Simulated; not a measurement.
# Os4S8, PBE: a self-consistent calculation at fixed positions

Program: an electronic-structure code (development build), plane waves with its own PAW datasets. The cell is strained, with displaced atoms. It was generated, and needn't be a real material.

## Input

Lengths are in Å, energies in eV and positions fractional. Keys for the starting density, mixing and convergence are left out.

```yaml
crystal:
  lattice:
    - [5.883341, -0.048217, 0.105102]
    - [-0.048217, 5.746924, 0.246438]
    - [0.105102, 0.246438, 5.653688]
  atoms:
    - { symbol: Os, position: [0.973644, 0.93626, 0.035682] }
    - { symbol: Os, position: [0.487451, 0.987679, 0.50989] }
    - { symbol: Os, position: [0.489571, 0.527065, 0.022503] }
    - { symbol: Os, position: [0.928537, 0.51727, 0.502446] }
    - { symbol: S, position: [0.617115, 0.660599, 0.642598] }
    - { symbol: S, position: [0.871939, 0.423675, 0.101302] }
    - { symbol: S, position: [0.12313, 0.901238, 0.357327] }
    - { symbol: S, position: [0.386523, 0.112069, 0.878368] }
    - { symbol: S, position: [0.351496, 0.391545, 0.377499] }
    - { symbol: S, position: [0.092539, 0.592831, 0.874843] }
    - { symbol: S, position: [0.875379, 0.094879, 0.615197] }
    - { symbol: S, position: [0.619603, 0.863543, 0.115187] }
kpoints:
  mp_grid: { grid: [3, 3, 3], shift: [0.0, 0.5, 0.0] }
magnetization:
  spin_polarized: false
scf:
  occupations: { method: fermi_dirac }
  lower_state_search: "off"
hamiltonian:
  pseudopotentials: { kind: paw }
  xc: pbe
basis:
  ecutwfc: 420
```

## Result

- Free energy: -52753.0787 eV per cell, -4396.0899 eV per atom (its zero depends on the PAW datasets)
- Energy extrapolated to zero smearing: -52753.0322 eV per cell
- Valence electrons: 112
- k-points at the start of the run: 14
- Spin: not polarised

Electrons near each atom are the smooth valence density's integral over a sphere (radii in Å: Os 1.40, S 1.32). The spheres may overlap, only waves up to 11 Å⁻¹ are summed, and the values aren't ionic charges.

| Atom | Electrons |
|---|---|
| Os 1 | 15.38 |
| Os 2 | 15.19 |
| Os 3 | 15.28 |
| Os 4 | 15.03 |
| S 5 | 6.03 |
| S 6 | 5.71 |
| S 7 | 5.87 |
| S 8 | 5.40 |
| S 9 | 5.52 |
| S 10 | 5.77 |
| S 11 | 5.40 |
| S 12 | 5.94 |

Long-wave Fourier components of the smooth valence density, as the integral over the cell of the density times exp(-iG·r), in electrons:

| h k l | d, Å | Re | Im |
|---|---|---|---|
| 1 0 0 | 5.880 | -0.98 | 6.56 |
| 0 1 0 | 5.730 | -0.74 | 12.1 |
| 0 0 1 | 5.635 | 0.67 | -3.37 |
| 0 1 1 | 4.204 | -1.44 | 4.76 |
| 1 0 1 | 4.147 | -0.49 | -3.85 |
| 1 -1 0 | 4.143 | 2.20 | -5.41 |
| 1 1 0 | 4.065 | -4.47 | -1.09 |
| 1 0 -1 | 3.994 | 1.82 | 0.04 |
| 0 1 -1 | 3.854 | -3.76 | 4.33 |
| 1 1 1 | 3.443 | 29.7 | 2.85 |
| 1 -1 -1 | 3.397 | 29.7 | 8.34 |
| 1 -1 1 | 3.282 | 27.1 | -1.77 |
| 1 1 -1 | 3.168 | 25.7 | 12.6 |
| 2 0 0 | 2.940 | 32.6 | 12.6 |

This state isn't known to be the ground state.
